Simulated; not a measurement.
# Ca2NBr, r2SCAN: a self-consistent calculation at fixed positions

Program: an electronic-structure code (development build), plane waves with its own PAW datasets. The cell is a known structure type with other elements put in, at an estimated volume. It was generated, and needn't be a real material.

## Input

Lengths are in Å, energies in eV and positions fractional. Keys for the starting density, mixing and convergence are left out.

```yaml
crystal:
  lattice:
    - [3.792112, 0.0, 0.0]
    - [-1.896056, 3.284067, 0.0]
    - [0.0, -2.189375, 7.019641]
  atoms:
    - { symbol: Ca, position: [0.2277, 0.4554, 0.6831] }
    - { symbol: Ca, position: [0.7723, 0.5446, 0.3169] }
    - { symbol: "N", position: [0.5, 0.0, 0.5] }
    - { symbol: Br, position: [0.0, 0.0, 0.0] }
kpoints:
  mp_grid: { grid: [6, 6, 3], shift: [0.0, 0.5, 0.0] }
magnetization:
  spin_polarized: false
scf:
  occupations: { method: fermi_dirac }
  lower_state_search: "off"
hamiltonian:
  pseudopotentials: { kind: paw }
  xc: r2scan
basis:
  ecutwfc: 500
```

## Result

- Free energy: -6827.4511 eV per cell, -1706.8628 eV per atom (its zero depends on the PAW datasets)
- Energy extrapolated to zero smearing: -6827.4511 eV per cell
- Valence electrons: 32
- k-points at the start of the run: 33
- Spin: not polarised

Electrons near each atom are the smooth valence density's integral over a sphere (radii in Å: Ca 1.40, N 1.02, Br 1.40). The spheres may overlap, only waves up to 11 Å⁻¹ are summed, and the values aren't ionic charges.

| Atom | Electrons |
|---|---|
| Ca 1 | 8.47 |
| Ca 2 | 8.47 |
| N 3 | 4.69 |
| Br 4 | 6.17 |

Long-wave Fourier components of the smooth valence density, as its integral over the cell times exp(-iG·r), in electrons:

| h k l | d, Å | Re | Im |
|---|---|---|---|
| 0 0 1 | 7.020 | -6.06 | 0.00 |
| 0 0 2 | 3.510 | -0.59 | 0.00 |
| 1 0 0 | 3.245 | 1.12 | 0.00 |
| 1 -1 0 | 3.245 | 1.12 | 0.00 |
| 0 1 -1 | 3.245 | 1.12 | 0.00 |
| 1 0 -1 | 3.135 | -4.35 | 0.00 |
| 1 -1 1 | 3.135 | -4.35 | 0.00 |
| 0 1 0 | 3.135 | -4.35 | 0.00 |
| 0 1 -2 | 2.786 | 14.8 | 0.00 |
| 1 0 1 | 2.786 | 14.8 | 0.00 |
| 1 -1 -1 | 2.786 | 14.8 | 0.00 |
| 0 1 1 | 2.590 | 5.46 | 0.00 |
| 1 0 -2 | 2.590 | 5.46 | 0.00 |
| 1 -1 2 | 2.590 | 5.46 | 0.00 |

This state isn't known to be the ground state.
